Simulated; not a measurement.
# Se2Yb2, r2SCAN: a self-consistent calculation at fixed positions

Program: an electronic-structure code (development build), plane waves with its own PAW datasets. The cell matches entry 1527370 of the Crystallography Open Database, at 0.995 times its volume per atom.

## Input

Lengths are in Å, energies in eV and positions fractional. Keys for the starting density, mixing and convergence are left out.

```yaml
crystal:
  lattice:
    - [2.82548014, 2.82548014, 5.65096028]
    - [5.65096028, 2.82548014, 2.82548014]
    - [2.82548014, 5.65096028, 2.82548014]
  atoms:
    - { symbol: Se, position: [0.25, 0.25, 0.25] }
    - { symbol: Se, position: [0.75, 0.75, 0.75] }
    - { symbol: Yb, position: [0.0, 0.0, 0.0] }
    - { symbol: Yb, position: [0.5, 0.5, 0.5] }
kpoints:
  mp_grid: { grid: [5, 5, 5], shift: [0.0, 0.0, 0.0] }
magnetization:
  spin_polarized: false
scf:
  occupations: { method: fermi_dirac, width: 0.0144 }
hamiltonian:
  pseudopotentials: { kind: paw }
  xc: r2scan
basis:
  ecutwfc: 500
```

## Result

- Free energy: -38576.8401 eV per cell, -9644.2100 eV per atom (its zero depends on the PAW datasets)
- Energy extrapolated to zero smearing: -38576.8395 eV per cell
- Valence electrons: 80
- k-points at the start of the run: 19
- Spin: not polarised

Electrons near each atom are the smooth valence density's integral over a sphere (radii in Å: Se 1.40, Yb 1.40). The spheres may overlap, only waves up to 11 Å⁻¹ are summed, and the values aren't ionic charges.

| Atom | Electrons |
|---|---|
| Se 1 | 15.28 |
| Se 2 | 15.28 |
| Yb 3 | 22.16 |
| Yb 4 | 22.16 |

Long-wave Fourier components of the smooth valence density, as its integral over the cell times exp(-iG·r), in electrons:

| h k l | d, Å | Re | Im |
|---|---|---|---|
| 0 1 1 | 3.263 | 11.5 | 0.00 |
| 2 2 2 | 3.263 | 11.5 | 0.00 |
| 1 0 1 | 3.263 | 11.5 | 0.00 |
| 1 1 0 | 3.263 | 11.5 | 0.00 |
| 1 1 2 | 2.825 | 52.9 | 0.00 |
| 1 2 1 | 2.825 | 52.9 | 0.00 |
| 2 1 1 | 2.825 | 52.9 | 0.00 |
| 2 3 3 | 1.998 | 39.4 | 0.00 |
| 1 0 -1 | 1.998 | 39.4 | 0.00 |
| 3 3 2 | 1.998 | 39.4 | 0.00 |
| 0 1 -1 | 1.998 | 39.4 | 0.00 |
| 1 -1 0 | 1.998 | 39.4 | 0.00 |
| 3 2 3 | 1.998 | 39.4 | 0.00 |
| 1 2 3 | 1.704 | 6.68 | 0.00 |

This state isn't known to be the ground state.
